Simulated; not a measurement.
# Sr2NBr, r2SCAN: a self-consistent calculation at fixed positions

Program: an electronic-structure code (development build), plane waves with its own PAW datasets. The cell matches entry 1528372 of the Crystallography Open Database, at 0.976 times its volume per atom.

## Input

Lengths are in Å, energies in eV and positions fractional. Keys for the starting density, mixing and convergence are left out.

```yaml
crystal:
  lattice:
    - [3.900557, 0.0, 0.0]
    - [-1.950279, 3.377983, 0.0]
    - [0.0, -2.251986, 7.220385]
  atoms:
    - { symbol: Sr, position: [0.2277, 0.4554, 0.6831] }
    - { symbol: Sr, position: [0.7723, 0.5446, 0.3169] }
    - { symbol: "N", position: [0.5, 0.0, 0.5] }
    - { symbol: Br, position: [0.0, 0.0, 0.0] }
kpoints:
  mp_grid: { grid: [5, 6, 3], shift: [0.5, 0.0, 0.5] }
magnetization:
  spin_polarized: false
scf:
  occupations: { method: fermi_dirac }
  lower_state_search: "off"
hamiltonian:
  pseudopotentials: { kind: paw }
  xc: r2scan
basis:
  ecutwfc: 500
```

## Result

- Free energy: -10293.9740 eV per cell, -2573.4935 eV per atom (its zero depends on the PAW datasets)
- Energy extrapolated to zero smearing: -10293.9740 eV per cell
- Valence electrons: 32
- k-points at the start of the run: 46
- Spin: not polarised

Electrons near each atom are the smooth valence density's integral over a sphere (radii in Å: Sr 1.40, N 1.02, Br 1.40). The spheres may overlap, only waves up to 11 Å⁻¹ are summed, and the values aren't ionic charges.

| Atom | Electrons |
|---|---|
| Sr 1 | 8.13 |
| Sr 2 | 8.13 |
| N 3 | 4.73 |
| Br 4 | 6.18 |

Long-wave Fourier components of the smooth valence density, as its integral over the cell times exp(-iG·r), in electrons:

| h k l | d, Å | Re | Im |
|---|---|---|---|
| 0 0 1 | 7.220 | -5.82 | 0.00 |
| 0 0 2 | 3.610 | 0.52 | 0.00 |
| 0 1 -1 | 3.338 | 0.95 | 0.00 |
| 1 -1 0 | 3.338 | 0.95 | 0.00 |
| 1 0 0 | 3.338 | 0.95 | 0.00 |
| 0 1 0 | 3.225 | -2.61 | 0.00 |
| 1 0 -1 | 3.225 | -2.61 | 0.00 |
| 1 -1 1 | 3.225 | -2.61 | 0.00 |
| 0 1 -2 | 2.866 | 13.6 | 0.00 |
| 1 -1 -1 | 2.866 | 13.6 | 0.00 |
| 1 0 1 | 2.866 | 13.6 | 0.00 |
| 0 1 1 | 2.664 | 4.25 | 0.00 |
| 1 -1 2 | 2.664 | 4.25 | 0.00 |
| 1 0 -2 | 2.664 | 4.25 | 0.00 |

This state isn't known to be the ground state.
